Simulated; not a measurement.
# Li4Sn2Zn2, r2SCAN: a self-consistent calculation at fixed positions

Program: an electronic-structure code (development build), plane waves with its own PAW datasets. The cell is strained, with displaced atoms. It was generated, and needn't be a real material.

## Input

Lengths are in Å, energies in eV and positions fractional. Keys for the starting density, mixing and convergence are left out.

```yaml
crystal:
  lattice:
    - [-3.131282, 6.449721, 3.374604]
    - [3.259954, -0.030502, 3.56428]
    - [3.250519, 3.295013, -0.021068]
  atoms:
    - { symbol: Li, position: [0.126009, 0.379597, 0.234884] }
    - { symbol: Li, position: [0.626104, 0.870737, 0.256323] }
    - { symbol: Li, position: [0.37828, 0.118659, 0.746839] }
    - { symbol: Li, position: [0.878096, 0.61957, 0.741151] }
    - { symbol: Sn, position: [0.002865, 0.006646, 0.986386] }
    - { symbol: Sn, position: [0.498623, 0.516293, 0.996112] }
    - { symbol: Zn, position: [0.250022, 0.754235, 0.490226] }
    - { symbol: Zn, position: [0.75598, 0.252079, 0.492111] }
kpoints:
  mp_grid: { grid: [3, 4, 5], shift: [0.5, 0.0, 0.5] }
magnetization:
  spin_polarized: false
scf:
  occupations: { method: fermi_dirac, width: 0.0272 }
  lower_state_search: "off"
hamiltonian:
  pseudopotentials: { kind: paw }
  xc: r2scan
basis:
  ecutwfc: 500
```

## Result

- Free energy: -19550.9506 eV per cell, -2443.8688 eV per atom (its zero depends on the PAW datasets)
- Energy extrapolated to zero smearing: -19550.9474 eV per cell
- Valence electrons: 64
- k-points at the start of the run: 31
- Spin: not polarised

Electrons near each atom are the smooth valence density's integral over a sphere (radii in Å: Li 1.40, Sn 1.40, Zn 1.40). The spheres may overlap, only waves up to 11 Å⁻¹ are summed, and the values aren't ionic charges.

| Atom | Electrons |
|---|---|
| Li 1 | 2.69 |
| Li 2 | 2.67 |
| Li 3 | 2.68 |
| Li 4 | 2.68 |
| Sn 5 | 12.22 |
| Sn 6 | 12.21 |
| Zn 7 | 10.99 |
| Zn 8 | 10.98 |

Long-wave Fourier components of the smooth valence density, as its integral over the cell times exp(-iG·r), in electrons:

| h k l | d, Å | Re | Im |
|---|---|---|---|
| 1 0 0 | 7.509 | 0.42 | -0.34 |
| 0 1 0 | 4.245 | 0.09 | 0.72 |
| 1 0 1 | 4.007 | -0.34 | 0.07 |
| 0 1 1 | 3.950 | -0.07 | 1.05 |
| 1 -1 0 | 3.893 | 0.46 | 1.32 |
| 0 0 1 | 3.884 | 0.62 | 0.03 |
| 1 1 1 | 3.854 | 0.82 | -0.74 |
| 2 0 0 | 3.754 | 0.65 | 0.52 |
| 1 1 0 | 3.525 | 28.7 | -2.18 |
| 2 0 1 | 3.266 | 27.3 | 1.07 |
| 1 -1 -1 | 3.222 | 27.1 | -0.25 |
| 1 0 -1 | 3.075 | -0.14 | -0.94 |
| 2 1 1 | 3.071 | -0.68 | 0.72 |
| 2 -1 0 | 2.989 | -0.75 | -0.83 |

This state isn't known to be the ground state.
